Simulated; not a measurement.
# Cl8Ag2Au2, a composed functional: a self-consistent calculation at fixed positions

Program: an electronic-structure code (development build), plane waves with its own PAW datasets. The cell is a slab in vacuum. It was generated, and needn't be a real material.

## Input

Lengths are in Å, energies in eV and positions fractional. Keys for the starting density, mixing and convergence are left out.

```yaml
crystal:
  lattice:
    - [11.739299, 0.0, 0.0]
    - [0.639287, 4.006161, 0.0]
    - [0.0, 0.0, 22.56699647]
  atoms:
    - { symbol: Cl, position: [0.143109, 0.214063, 0.37665624] }
    - { symbol: Cl, position: [0.352504, 0.613962, 0.44571667] }
    - { symbol: Cl, position: [0.856114, 0.268604, 0.58679802] }
    - { symbol: Cl, position: [0.651633, 0.836716, 0.52072456] }
    - { symbol: Cl, position: [0.917479, 0.051194, 0.43334208] }
    - { symbol: Cl, position: [0.592939, 0.213857, 0.39175905] }
    - { symbol: Cl, position: [0.08508, 0.411157, 0.52929659] }
    - { symbol: Cl, position: [0.418125, 0.258282, 0.57211587] }
    - { symbol: Ag, position: [0.752389, 0.577652, 0.41352201] }
    - { symbol: Ag, position: [0.247128, 0.86757, 0.55268468] }
    - { symbol: Au, position: [0.000535, 0.510792, 0.62334376] }
    - { symbol: Au, position: [0.50229, 0.233285, 0.48228435] }
kpoints:
  mp_grid: { grid: [2, 5, 1], shift: [0.0, 0.5, 0.0] }
magnetization:
  spin_polarized: false
scf:
  occupations: { method: fermi_dirac, width: 0.0776 }
  lower_state_search: "off"
hamiltonian:
  pseudopotentials: { kind: paw }
  xc: { exchange: b88, correlation: lda }
efield:
  axis: 3
  dipole_correction: true
basis:
  ecutwfc: 420
```

## Result

- Free energy: -50704.4257 eV per cell, -4225.3688 eV per atom (its zero depends on the PAW datasets)
- Energy extrapolated to zero smearing: -50704.3011 eV per cell
- Valence electrons: 132
- k-points at the start of the run: 6
- Spin: not polarised

Electrons near each atom are the smooth valence density's integral over a sphere (radii in Å: Cl 1.28, Ag 1.40, Au 1.40). The spheres may overlap, only waves up to 11 Å⁻¹ are summed, and the values aren't ionic charges.

| Atom | Electrons |
|---|---|
| Cl 1 | 5.92 |
| Cl 2 | 6.21 |
| Cl 3 | 6.21 |
| Cl 4 | 6.20 |
| Cl 5 | 6.04 |
| Cl 6 | 6.24 |
| Cl 7 | 6.18 |
| Cl 8 | 6.27 |
| Ag 9 | 17.78 |
| Ag 10 | 17.79 |
| Au 11 | 17.77 |
| Au 12 | 18.01 |

Long-wave Fourier components of the smooth valence density, as its integral over the cell times exp(-iG·r), in electrons:

| h k l | d, Å | Re | Im |
|---|---|---|---|
| 0 0 1 | 22.567 | -115 | 1.84 |
| 1 0 0 | 11.593 | 1.28 | 0.63 |
| 0 0 2 | 11.284 | 72.2 | -2.16 |
| 1 0 1 | 10.312 | 16.2 | 14.9 |
| 1 0 -1 | 10.312 | -7.94 | -13.5 |
| 1 0 2 | 8.086 | -38.6 | -25.2 |
| 1 0 -2 | 8.086 | 5.33 | 16.6 |
| 0 0 3 | 7.522 | -23.2 | 0.84 |
| 1 0 3 | 6.310 | 55.3 | 26.4 |
| 1 0 -3 | 6.310 | 0.20 | -8.60 |
| 2 0 0 | 5.796 | 4.14 | -1.00 |
| 0 0 4 | 5.642 | -12.9 | 0.69 |
| 2 0 1 | 5.614 | -8.48 | 12.5 |
| 2 0 -1 | 5.614 | 4.20 | -12.2 |

This state isn't known to be the ground state.
